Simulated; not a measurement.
# S4GaCdIn, PBE with spin-orbit coupling: a self-consistent calculation at fixed positions

Program: an electronic-structure code (development build), plane waves with its own PAW datasets. The cell is a crystal's, with a point defect. It was generated, and needn't be a real material.

## Input

Lengths are in Å, energies in eV and positions fractional. Keys for the starting density, mixing and convergence are left out.

```yaml
crystal:
  lattice:
    - [3.953272, -0.02792, -0.020473]
    - [-2.000816, 3.389044, -0.026548]
    - [-0.066544, -0.138056, 12.837567]
  atoms:
    - { symbol: S, position: [0.025216, 0.069228, 0.343778] }
    - { symbol: S, position: [0.322339, 0.643832, 0.091454] }
    - { symbol: Ga, position: [0.326686, 0.651433, 0.268322] }
    - { symbol: S, position: [0.295296, 0.613543, 0.804797] }
    - { symbol: Cd, position: [0.002738, 0.970348, 0.540648] }
    - { symbol: In, position: [0.628159, 0.294646, 0.929137] }
    - { symbol: S, position: [0.36952, 0.719911, 0.608625] }
kpoints:
  mp_grid: { grid: [5, 5, 2], shift: [0.0, 0.5, 0.5] }
magnetization:
  noncollinear: true
  spin_orbit: true
scf:
  occupations: { method: fermi_dirac, width: 0.0388 }
hamiltonian:
  pseudopotentials: { kind: paw_fr }
  xc: pbe
total_charge: -1
basis:
  ecutwfc: 420
```

## Result

- Free energy: -21242.9098 eV per cell, -3034.7014 eV per atom (its zero depends on the PAW datasets)
- Energy extrapolated to zero smearing: -21242.9007 eV per cell
- Valence electrons: 71
- k-points at the start of the run: 25
- Spin: spinor wavefunctions, with every site's spin moment under 0.01 μB

Electrons near each atom are the smooth valence density's integral over a sphere (radii in Å: S 1.32, Ga 1.40, Cd 1.40, In 1.40). The spheres may overlap, only waves up to 11 Å⁻¹ are summed, and the values aren't ionic charges.

| Atom | Electrons |
|---|---|
| S 1 | 5.44 |
| S 2 | 5.25 |
| Ga 3 | 12.17 |
| S 4 | 5.22 |
| Cd 5 | 19.01 |
| In 6 | 11.30 |
| S 7 | 5.53 |

Long-wave Fourier components of the smooth valence density, as its integral over the cell times exp(-iG·r), in electrons:

| h k l | d, Å | Re | Im |
|---|---|---|---|
| 0 0 1 | 12.835 | -9.83 | -1.09 |
| 0 0 2 | 6.417 | 8.70 | 0.75 |
| 0 0 3 | 4.278 | -4.30 | 27.0 |
| 1 -1 0 | 3.432 | 4.13 | 7.79 |
| 1 0 0 | 3.390 | 2.96 | -11.5 |
| 0 1 0 | 3.374 | 4.33 | 8.84 |
| 1 -1 1 | 3.317 | -8.29 | -1.77 |
| 1 -1 -1 | 3.314 | -28.7 | -5.69 |
| 1 0 -1 | 3.293 | -11.2 | 3.62 |
| 0 1 -1 | 3.281 | -25.2 | -13.6 |
| 1 0 1 | 3.261 | -28.2 | 6.88 |
| 0 1 1 | 3.246 | -11.4 | -5.14 |
| 0 0 4 | 3.209 | 7.71 | -16.9 |
| 1 -1 2 | 3.029 | 16.2 | -21.2 |

This state isn't known to be the ground state.
